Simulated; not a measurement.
# Cd2Si2Eu, r2SCAN: a self-consistent calculation at fixed positions

Program: an electronic-structure code (development build), plane waves with its own PAW datasets. The cell is a known structure type with other elements put in, then strained and with its atoms displaced. It was generated, and needn't be a real material.

## Input

Lengths are in Å, energies in eV and positions fractional. Keys for the starting density, mixing and convergence are left out.

```yaml
crystal:
  lattice:
    - [0.056013, 4.481606, -0.024637]
    - [4.732958, 0.056013, 0.163662]
    - [2.195273, 2.298799, -5.375381]
  atoms:
    - { symbol: Cd, position: [0.724682, 0.247606, 0.528026] }
    - { symbol: Cd, position: [0.272733, 0.834503, 0.479593] }
    - { symbol: Si, position: [0.356927, 0.408499, 0.250065] }
    - { symbol: Si, position: [0.627664, 0.56155, 0.758337] }
    - { symbol: Eu, position: [0.941878, 0.993027, 0.029545] }
kpoints:
  mp_grid: { grid: [5, 4, 4], shift: [0.5, 0.5, 0.5] }
magnetization:
  spin_polarized: false
scf:
  occupations: { method: methfessel_paxton, width: 0.0957 }
hamiltonian:
  pseudopotentials: { kind: paw }
  xc: r2scan
basis:
  ecutwfc: 500
```

## Result

- Free energy: -26587.2949 eV per cell, -5317.4590 eV per atom (its zero depends on the PAW datasets)
- Energy extrapolated to zero smearing: -26587.2922 eV per cell
- Valence electrons: 65
- k-points at the start of the run: 40
- Spin: not polarised

Electrons near each atom are the smooth valence density's integral over a sphere (radii in Å: Cd 1.40, Si 1.40, Eu 1.40). The spheres may overlap, only waves up to 11 Å⁻¹ are summed, and the values aren't ionic charges.

| Atom | Electrons |
|---|---|
| Cd 1 | 18.98 |
| Cd 2 | 18.88 |
| Si 3 | 3.21 |
| Si 4 | 3.28 |
| Eu 5 | 14.68 |

Long-wave Fourier components of the smooth valence density, as its integral over the cell times exp(-iG·r), in electrons:

| h k l | d, Å | Re | Im |
|---|---|---|---|
| 0 0 1 | 5.434 | -20.8 | -1.72 |
| 0 1 0 | 4.449 | 17.1 | -2.08 |
| 0 1 1 | 4.223 | 6.30 | -0.83 |
| 1 0 1 | 4.160 | 8.66 | 2.13 |
| 1 0 0 | 4.124 | 3.73 | 4.17 |
| 1 1 1 | 3.292 | -13.8 | 10.1 |
| 1 -1 0 | 3.211 | -15.0 | -4.24 |
| 0 1 -1 | 2.979 | -0.51 | 4.88 |
| 1 1 0 | 2.868 | 31.9 | -2.16 |
| 1 -1 1 | 2.836 | 33.9 | 7.17 |
| 1 0 2 | 2.834 | 14.2 | -0.22 |
| 1 0 -1 | 2.800 | 16.7 | 5.07 |
| 0 1 2 | 2.780 | 9.19 | -2.59 |
| 1 1 2 | 2.766 | 32.7 | -7.11 |

A later search on this cell and these settings reached a state 1.5 meV per atom lower, so the state above isn't the ground state.
